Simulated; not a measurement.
# PGe, PBE: a self-consistent calculation at fixed positions

Program: an electronic-structure code (development build), plane waves with its own PAW datasets. The cell is strained, with displaced atoms. It was generated, and needn't be a real material.

## Input

Lengths are in Å, energies in eV and positions fractional. Keys for the starting density, mixing and convergence are left out.

```yaml
crystal:
  lattice:
    - [-0.107315, 3.430303, 0.025826]
    - [3.571787, -0.107315, 0.033022]
    - [1.706235, 1.641159, -2.668782]
  atoms:
    - { symbol: P, position: [0.425901, 0.438742, 0.135427] }
    - { symbol: Ge, position: [0.968988, 0.001509, 0.018407] }
kpoints:
  mp_grid: { grid: [6, 6, 7], shift: [0.5, 0.0, 0.5] }
magnetization:
  spin_polarized: false
scf:
  occupations: { method: fermi_dirac }
  lower_state_search: "off"
hamiltonian:
  pseudopotentials: { kind: paw }
  xc: pbe
basis:
  ecutwfc: 420
```

## Result

- Free energy: -5050.4488 eV per cell, -2525.2244 eV per atom (its zero depends on the PAW datasets)
- Energy extrapolated to zero smearing: -5050.4422 eV per cell
- Valence electrons: 19
- k-points at the start of the run: 126
- Spin: not polarised

Electrons near each atom are the smooth valence density's integral over a sphere (radii in Å: P 1.39, Ge 1.40). The spheres may overlap, only waves up to 11 Å⁻¹ are summed, and the values aren't ionic charges.

| Atom | Electrons |
|---|---|
| P 1 | 4.71 |
| Ge 2 | 13.12 |

Long-wave Fourier components of the smooth valence density, as its integral over the cell times exp(-iG·r), in electrons:

| h k l | d, Å | Re | Im |
|---|---|---|---|
| 0 1 0 | 3.002 | 7.98 | -0.78 |
| 0 1 1 | 2.949 | 7.93 | -0.41 |
| 1 0 0 | 2.913 | 7.81 | 1.07 |
| 1 0 1 | 2.871 | 7.88 | 1.36 |
| 0 0 1 | 2.698 | 9.88 | -2.09 |
| 1 -1 0 | 2.550 | 9.69 | 1.86 |
| 1 1 1 | 2.398 | 9.27 | 0.58 |
| 1 -1 1 | 1.855 | 6.90 | 0.52 |
| 1 -1 -1 | 1.851 | 6.55 | 2.24 |
| 1 1 0 | 1.814 | 6.62 | 1.28 |
| 0 2 1 | 1.783 | 6.55 | -0.89 |
| 1 1 2 | 1.771 | 6.55 | -0.31 |
| 2 0 1 | 1.713 | 6.08 | 1.72 |
| 0 1 -1 | 1.619 | 6.03 | 0.81 |

This state isn't known to be the ground state.
